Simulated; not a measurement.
# F5ISiP, r2SCAN: a self-consistent calculation at fixed positions

Program: an electronic-structure code (development build), plane waves with its own PAW datasets. The cell is a crystal's, with a point defect. It was generated, and needn't be a real material.

## Input

Lengths are in Å, energies in eV and positions fractional. Keys for the starting density, mixing and convergence are left out.

```yaml
crystal:
  lattice:
    - [3.756295, 2.189848, 2.451948]
    - [-3.727233, 2.14166, 2.45004]
    - [-0.027201, -4.372016, 2.486955]
  atoms:
    - { symbol: F, position: [0.265828, 0.911737, 0.236685] }
    - { symbol: F, position: [0.258854, 0.275277, 0.92277] }
    - { symbol: F, position: [0.97149, 0.246426, 0.291999] }
    - { symbol: F, position: [0.734936, 0.080197, 0.731855] }
    - { symbol: F, position: [0.088077, 0.792837, 0.752493] }
    - { symbol: I, position: [0.744166, 0.734937, 0.103892] }
    - { symbol: Si, position: [0.998153, 0.001787, 0.967178] }
    - { symbol: P, position: [0.520274, 0.513293, 0.523517] }
kpoints:
  mp_grid: { grid: [4, 4, 4], shift: [0.5, 0.0, 0.5] }
magnetization:
  spin_polarized: false
scf:
  occupations: { method: methfessel_paxton, width: 0.114 }
  lower_state_search: "off"
hamiltonian:
  pseudopotentials: { kind: paw }
  xc: r2scan
basis:
  ecutwfc: 500
```

## Result

- Free energy: -12969.4550 eV per cell, -1621.1819 eV per atom (its zero depends on the PAW datasets)
- Energy extrapolated to zero smearing: -12969.4530 eV per cell
- Valence electrons: 61
- k-points at the start of the run: 32
- Spin: not polarised

Electrons near each atom are the smooth valence density's integral over a sphere (radii in Å: F 0.96, I 1.40, Si 1.40, P 1.39). The spheres may overlap, only waves up to 11 Å⁻¹ are summed, and the values aren't ionic charges.

| Atom | Electrons |
|---|---|
| F 1 | 6.73 |
| F 2 | 6.74 |
| F 3 | 6.70 |
| F 4 | 6.75 |
| F 5 | 6.88 |
| I 6 | 15.40 |
| Si 7 | 6.94 |
| P 8 | 3.51 |

Long-wave Fourier components of the smooth valence density, as its integral over the cell times exp(-iG·r), in electrons:

| h k l | d, Å | Re | Im |
|---|---|---|---|
| 0 0 1 | 4.923 | 13.8 | -4.16 |
| 1 0 0 | 4.881 | 8.88 | 5.19 |
| 0 1 0 | 4.848 | 9.79 | 7.31 |
| 1 0 -1 | 3.787 | -0.59 | 2.88 |
| 0 1 -1 | 3.745 | -2.53 | 4.45 |
| 1 -1 0 | 3.741 | 11.8 | 0.21 |
| 0 1 1 | 3.222 | 4.73 | 7.23 |
| 1 0 1 | 3.215 | 2.52 | 1.39 |
| 1 1 0 | 3.201 | -3.41 | -2.11 |
| 1 -1 -1 | 2.992 | 11.4 | 1.28 |
| 1 1 -1 | 2.977 | 6.49 | -5.56 |
| 1 -1 1 | 2.966 | 13.4 | -5.78 |
| 1 1 1 | 2.463 | -29.1 | 6.31 |
| 0 0 2 | 2.461 | -12.3 | -3.44 |

This state isn't known to be the ground state.
